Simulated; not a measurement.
# Cr2P2, PBE: a self-consistent calculation at fixed positions

Program: an electronic-structure code (development build), plane waves with its own PAW datasets. The cell is a known structure type with other elements put in, then strained and with its atoms displaced. It was generated, and needn't be a real material.

## Input

Lengths are in Å, energies in eV and positions fractional. Keys for the starting density, mixing and convergence are left out.

```yaml
crystal:
  lattice:
    - [1.837119, 3.165229, -0.041324]
    - [-1.845803, 3.170243, 0.033868]
    - [-0.099572, -0.0057, 4.888847]
  atoms:
    - { symbol: Cr, position: [0.009526, 0.002709, 0.001827] }
    - { symbol: Cr, position: [0.990618, 0.011599, 0.497047] }
    - { symbol: P, position: [0.330278, 0.356304, 0.249347] }
    - { symbol: P, position: [0.663234, 0.653233, 0.748896] }
kpoints:
  mp_grid: { grid: [6, 6, 4], shift: [0.5, 0.5, 0.0] }
magnetization:
  spin_polarized: false
scf:
  occupations: { method: fermi_dirac }
  lower_state_search: "off"
hamiltonian:
  pseudopotentials: { kind: paw }
  xc: pbe
basis:
  ecutwfc: 420
```

## Result

- Free energy: -8267.7530 eV per cell, -2066.9382 eV per atom (its zero depends on the PAW datasets)
- Energy extrapolated to zero smearing: -8267.6649 eV per cell
- Valence electrons: 38
- k-points at the start of the run: 72
- Spin: not polarised

Electrons near each atom are the smooth valence density's integral over a sphere (radii in Å: Cr 1.40, P 1.39). The spheres may overlap, only waves up to 11 Å⁻¹ are summed, and the values aren't ionic charges.

| Atom | Electrons |
|---|---|
| Cr 1 | 13.81 |
| Cr 2 | 13.81 |
| P 3 | 4.79 |
| P 4 | 4.76 |

Long-wave Fourier components of the smooth valence density, as the integral over the cell of the density times exp(-iG·r), in electrons:

| h k l | d, Å | Re | Im |
|---|---|---|---|
| 0 0 1 | 4.886 | -0.01 | -0.36 |
| 0 1 0 | 3.186 | 17.1 | -0.81 |
| 1 0 0 | 3.179 | 17.5 | -0.05 |
| 1 1 0 | 3.168 | 17.9 | -0.87 |
| 0 1 1 | 2.712 | -2.15 | 0.28 |
| 1 0 -1 | 2.710 | 2.35 | -0.75 |
| 1 1 -1 | 2.661 | -2.37 | -0.25 |
| 1 1 1 | 2.655 | 2.31 | -0.82 |
| 0 1 -1 | 2.628 | 1.98 | 0.68 |
| 1 0 1 | 2.621 | -2.08 | -1.34 |
| 0 0 2 | 2.443 | 13.9 | 0.09 |
| 1 0 -2 | 1.972 | 13.2 | -0.08 |
| 0 1 2 | 1.971 | 13.2 | -0.49 |
| 1 1 -2 | 1.937 | 12.8 | -0.68 |

This state isn't known to be the ground state. Spin polarisation was switched off, and a magnetic state may lie much lower.
